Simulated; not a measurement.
# ErRh3B2, r2SCAN +U: a self-consistent calculation at fixed positions

Program: an electronic-structure code (development build), plane waves with its own PAW datasets. The cell matches entry 1510670 of the Crystallography Open Database, at 0.962 times its volume per atom.

## Input

Lengths are in Å, energies in eV and positions fractional. Keys for the starting density, mixing and convergence are left out.

```yaml
crystal:
  lattice:
    - [2.64439505, 4.56525834, 0.0]
    - [2.64439505, -4.56525834, 0.0]
    - [0.01867561, 0.0, -3.05693647]
  atoms:
    - { symbol: Er, position: [0.0, 0.0, 0.0] }
    - { symbol: Rh, position: [0.5, 0.5, 0.5] }
    - { symbol: Rh, position: [0.5, 0.0, 0.5] }
    - { symbol: Rh, position: [0.0, 0.5, 0.5] }
    - { symbol: B, position: [0.336, 0.664, 0.0] }
    - { symbol: B, position: [0.664, 0.336, 0.0] }
kpoints:
  mp_grid: { grid: [4, 4, 6], shift: [0.0, 0.0, 0.5] }
magnetization:
  spin_polarized: true
scf:
  occupations: { method: fermi_dirac }
hamiltonian:
  pseudopotentials: { kind: paw }
  xc: r2scan
  hubbard:
    projectors: all-electron-ortho-atomic
    sites:
      - { species: Er, l: f, u_eff: 3.49 }
      - { species: Rh, l: d, u_eff: 1.58 }
basis:
  ecutwfc: 500
```

## Result

- Free energy: -31659.4784 eV per cell, -5276.5797 eV per atom (its zero depends on the PAW datasets)
- Energy extrapolated to zero smearing: -31659.4473 eV per cell
- Valence electrons: 79
- k-points at the start of the run: 48 (the crystal's symmetry wasn't imposed)
- Spin: collinear
- Total spin moment of the cell: about 3.0 μB

Electrons near each atom are the smooth valence density's integral over a sphere (radii in Å: Er 1.40, Rh 1.40, B 1.15). The spheres may overlap, only waves up to 11 Å⁻¹ are summed, and the values aren't ionic charges. The spin moments are the program's own, from other spheres that don't overlap.

| Atom | Electrons | Spin moment, μB |
|---|---|---|
| Er 1 | 19.91 | 3.04 |
| Rh 2 | 16.95 | -0.01 |
| Rh 3 | 16.89 | -0.01 |
| Rh 4 | 16.89 | -0.01 |
| B 5 | 3.17 | 0.00 |
| B 6 | 3.17 | 0.00 |

Long-wave Fourier components of the smooth valence density, as its integral over the cell times exp(-iG·r), in electrons:

| h k l | d, Å | Re | Im |
|---|---|---|---|
| 0 1 0 | 4.576 | 1.80 | 0.00 |
| 1 0 0 | 4.576 | 1.80 | 0.00 |
| 1 -1 0 | 4.565 | 1.98 | 0.00 |
| 0 0 1 | 3.057 | -15.4 | 0.00 |
| 1 1 0 | 2.644 | 5.51 | 0.00 |
| 1 -2 0 | 2.638 | 5.50 | 0.00 |
| 2 -1 0 | 2.638 | 5.50 | 0.00 |
| 0 1 1 | 2.548 | 20.9 | 0.00 |
| 1 0 1 | 2.548 | 20.9 | 0.00 |
| 1 -1 1 | 2.540 | 20.9 | 0.00 |
| 1 -1 -1 | 2.540 | 20.9 | 0.00 |
| 0 1 -1 | 2.536 | 20.8 | 0.00 |
| 1 0 -1 | 2.536 | 20.8 | 0.00 |
| 0 2 0 | 2.288 | 35.0 | 0.00 |

This state isn't known to be the ground state. An open f shell has many self-consistent states, and a run often ends in a higher one.
